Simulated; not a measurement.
# Zn2Nd4Ni4, PBE: a self-consistent calculation at fixed positions

Program: an electronic-structure code (development build), plane waves with its own PAW datasets. The cell is a known structure type with other elements put in, then strained and with its atoms displaced. It was generated, and needn't be a real material.

## Input

Lengths are in Å, energies in eV and positions fractional. Keys for the starting density, mixing and convergence are left out.

```yaml
crystal:
  lattice:
    - [6.948642, -0.094623, -0.119295]
    - [-0.094623, 7.191621, 0.132011]
    - [-0.060107, 0.066513, 3.60379]
  atoms:
    - { symbol: Zn, position: [9.0e-06, 0.986796, 0.014761] }
    - { symbol: Zn, position: [0.503635, 0.500042, 0.000426] }
    - { symbol: Nd, position: [0.180237, 0.680546, 0.504204] }
    - { symbol: Nd, position: [0.330469, 0.175795, 0.493941] }
    - { symbol: Nd, position: [0.836869, 0.329921, 0.540787] }
    - { symbol: Nd, position: [0.668323, 0.818833, 0.515658] }
    - { symbol: Ni, position: [0.39324, 0.877406, 0.019495] }
    - { symbol: Ni, position: [0.131073, 0.387904, 0.991509] }
    - { symbol: Ni, position: [0.615104, 0.114843, 0.997243] }
    - { symbol: Ni, position: [0.881456, 0.614475, 0.032962] }
kpoints:
  mp_grid: { grid: [3, 3, 5], shift: [0.0, 0.5, 0.5] }
magnetization:
  spin_polarized: false
scf:
  occupations: { method: fermi_dirac }
  lower_state_search: "off"
hamiltonian:
  pseudopotentials: { kind: paw }
  xc: pbe
basis:
  ecutwfc: 420
```

## Result

- Free energy: -59318.2380 eV per cell, -5931.8238 eV per atom (its zero depends on the PAW datasets)
- Energy extrapolated to zero smearing: -59317.2658 eV per cell
- Valence electrons: 152
- k-points at the start of the run: 23
- Spin: not polarised

Electrons near each atom are the smooth valence density's integral over a sphere (radii in Å: Zn 1.40, Nd 1.40, Ni 1.38). The spheres may overlap, only waves up to 11 Å⁻¹ are summed, and the values aren't ionic charges.

| Atom | Electrons |
|---|---|
| Zn 1 | 11.24 |
| Zn 2 | 11.29 |
| Nd 3 | 11.78 |
| Nd 4 | 11.75 |
| Nd 5 | 11.76 |
| Nd 6 | 11.79 |
| Ni 7 | 17.95 |
| Ni 8 | 17.86 |
| Ni 9 | 17.86 |
| Ni 10 | 17.85 |

Long-wave Fourier components of the smooth valence density, as its integral over the cell times exp(-iG·r), in electrons:

| h k l | d, Å | Re | Im |
|---|---|---|---|
| 0 1 0 | 7.186 | -1.26 | 2.27 |
| 1 0 0 | 6.944 | -2.39 | -0.66 |
| 1 -1 0 | 5.059 | -22.8 | 0.90 |
| 1 1 0 | 4.930 | -24.3 | 0.69 |
| 0 0 1 | 3.600 | 45.3 | -1.94 |
| 0 2 0 | 3.593 | 5.61 | 1.86 |
| 2 0 0 | 3.472 | 6.78 | 0.16 |
| 0 1 1 | 3.267 | 4.02 | -0.40 |
| 1 0 -1 | 3.240 | -0.58 | 0.91 |
| 1 -2 0 | 3.225 | -16.3 | 0.29 |
| 0 1 -1 | 3.173 | -4.74 | 1.64 |
| 2 -1 0 | 3.158 | 19.6 | -2.69 |
| 1 2 0 | 3.158 | 19.5 | 2.25 |
| 1 0 1 | 3.154 | -2.40 | 0.00 |

This state isn't known to be the ground state.
